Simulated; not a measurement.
# ZnTb, r2SCAN: a self-consistent calculation at fixed positions

Program: an electronic-structure code (development build), plane waves with its own PAW datasets. The cell is strained, with displaced atoms. It was generated, and needn't be a real material.

## Input

Lengths are in Å, energies in eV and positions fractional. Keys for the starting density, mixing and convergence are left out.

```yaml
crystal:
  lattice:
    - [3.611902, 0.038224, -0.051906]
    - [0.038224, 3.5694, 0.049159]
    - [-0.051906, 0.049159, 3.566867]
  atoms:
    - { symbol: Zn, position: [0.506319, 0.492406, 0.492294] }
    - { symbol: Tb, position: [0.999846, 0.001381, 0.989014] }
kpoints:
  mp_grid: { grid: [5, 5, 5], shift: [0.0, 0.5, 0.5] }
magnetization:
  spin_polarized: false
scf:
  occupations: { method: fermi_dirac, width: 0.0358 }
  lower_state_search: standard
hamiltonian:
  pseudopotentials: { kind: paw }
  xc: r2scan
basis:
  ecutwfc: 500
```

## Result

- Free energy: -13277.7321 eV per cell, -6638.8660 eV per atom (its zero depends on the PAW datasets)
- Energy extrapolated to zero smearing: -13277.7242 eV per cell
- Valence electrons: 31
- k-points at the start of the run: 63
- Spin: not polarised

Electrons near each atom are the smooth valence density's integral over a sphere (radii in Å: Zn 1.40, Tb 1.40). The spheres may overlap, only waves up to 11 Å⁻¹ are summed, and the values aren't ionic charges.

| Atom | Electrons |
|---|---|
| Zn 1 | 11.25 |
| Tb 2 | 16.83 |

Long-wave Fourier components of the smooth valence density, as its integral over the cell times exp(-iG·r), in electrons:

| h k l | d, Å | Re | Im |
|---|---|---|---|
| 1 0 0 | 3.610 | 3.78 | 0.39 |
| 0 1 0 | 3.568 | 3.76 | -0.56 |
| 0 0 1 | 3.565 | 3.73 | 0.45 |
| 1 0 -1 | 2.575 | 17.8 | -1.37 |
| 1 1 0 | 2.566 | 17.8 | -0.02 |
| 0 1 1 | 2.558 | 17.7 | 1.34 |
| 1 -1 0 | 2.510 | 17.5 | -0.57 |
| 1 0 1 | 2.500 | 17.4 | 0.76 |
| 0 1 -1 | 2.487 | 17.3 | -0.77 |
| 1 -1 -1 | 2.092 | 1.77 | 0.40 |
| 1 1 -1 | 2.083 | 1.69 | -0.37 |
| 1 1 1 | 2.082 | 1.70 | 0.14 |
| 1 -1 1 | 2.015 | 1.50 | 0.87 |
| 2 0 0 | 1.805 | 12.4 | -0.45 |

This state isn't known to be the ground state.
